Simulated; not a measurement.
# Tl2Se4In2, r2SCAN: a self-consistent calculation at fixed positions

Program: an electronic-structure code (development build), plane waves with its own PAW datasets. The cell is a known structure type with other elements put in, at an estimated volume. It was generated, and needn't be a real material.

## Input

Lengths are in Å, energies in eV and positions fractional. Keys for the starting density, mixing and convergence are left out.

```yaml
crystal:
  lattice:
    - [-4.045237, 4.045237, 3.428527]
    - [4.045237, -4.045237, 3.428527]
    - [4.045237, 4.045237, -3.428527]
  atoms:
    - { symbol: Tl, position: [0.25, 0.25, 0.0] }
    - { symbol: Tl, position: [0.75, 0.75, 0.0] }
    - { symbol: Se, position: [0.68, 0.18, 0.86] }
    - { symbol: Se, position: [0.18, 0.32, 0.5] }
    - { symbol: Se, position: [0.32, 0.82, 0.14] }
    - { symbol: Se, position: [0.82, 0.68, 0.5] }
    - { symbol: In, position: [0.75, 0.25, 0.5] }
    - { symbol: In, position: [0.25, 0.75, 0.5] }
kpoints:
  mp_grid: { grid: [4, 4, 3], shift: [0.5, 0.5, 0.0] }
magnetization:
  spin_polarized: false
scf:
  occupations: { method: fermi_dirac }
  lower_state_search: "off"
hamiltonian:
  pseudopotentials: { kind: paw }
  xc: r2scan
basis:
  ecutwfc: 500
```

## Result

- Free energy: -56058.5906 eV per cell, -7007.3238 eV per atom (its zero depends on the PAW datasets)
- Energy extrapolated to zero smearing: -56058.5904 eV per cell
- Valence electrons: 116
- k-points at the start of the run: 16
- Spin: not polarised

Electrons near each atom are the smooth valence density's integral over a sphere (radii in Å: Tl 1.40, Se 1.40, In 1.40). The spheres may overlap, only waves up to 11 Å⁻¹ are summed, and the values aren't ionic charges.

| Atom | Electrons |
|---|---|
| Tl 1 | 11.15 |
| Tl 2 | 11.15 |
| Se 3 | 14.98 |
| Se 4 | 14.98 |
| Se 5 | 14.98 |
| Se 6 | 14.98 |
| In 7 | 11.37 |
| In 8 | 11.37 |

Long-wave Fourier components of the smooth valence density, as its integral over the cell times exp(-iG·r), in electrons:

| h k l | d, Å | Re | Im |
|---|---|---|---|
| 0 0 1 | 5.721 | -10.7 | 0.00 |
| 1 -1 0 | 5.721 | -10.7 | 0.00 |
| 1 -1 1 | 4.045 | 3.79 | 0.00 |
| 1 -1 -1 | 4.045 | 3.79 | 0.00 |
| 1 1 -1 | 3.429 | 15.1 | 0.00 |
| 2 -1 0 | 3.200 | 31.8 | 0.00 |
| 0 1 1 | 3.200 | 31.8 | 0.00 |
| 0 1 -2 | 3.200 | -31.8 | 0.00 |
| 1 0 1 | 3.200 | -31.8 | 0.00 |
| 1 0 -2 | 3.200 | 31.8 | 0.00 |
| 1 -2 0 | 3.200 | -31.8 | 0.00 |
| 1 -2 1 | 3.200 | 31.8 | 0.00 |
| 2 -1 -1 | 3.200 | -31.8 | 0.00 |
| 0 2 -1 | 2.941 | -6.61 | 0.00 |

This state isn't known to be the ground state.
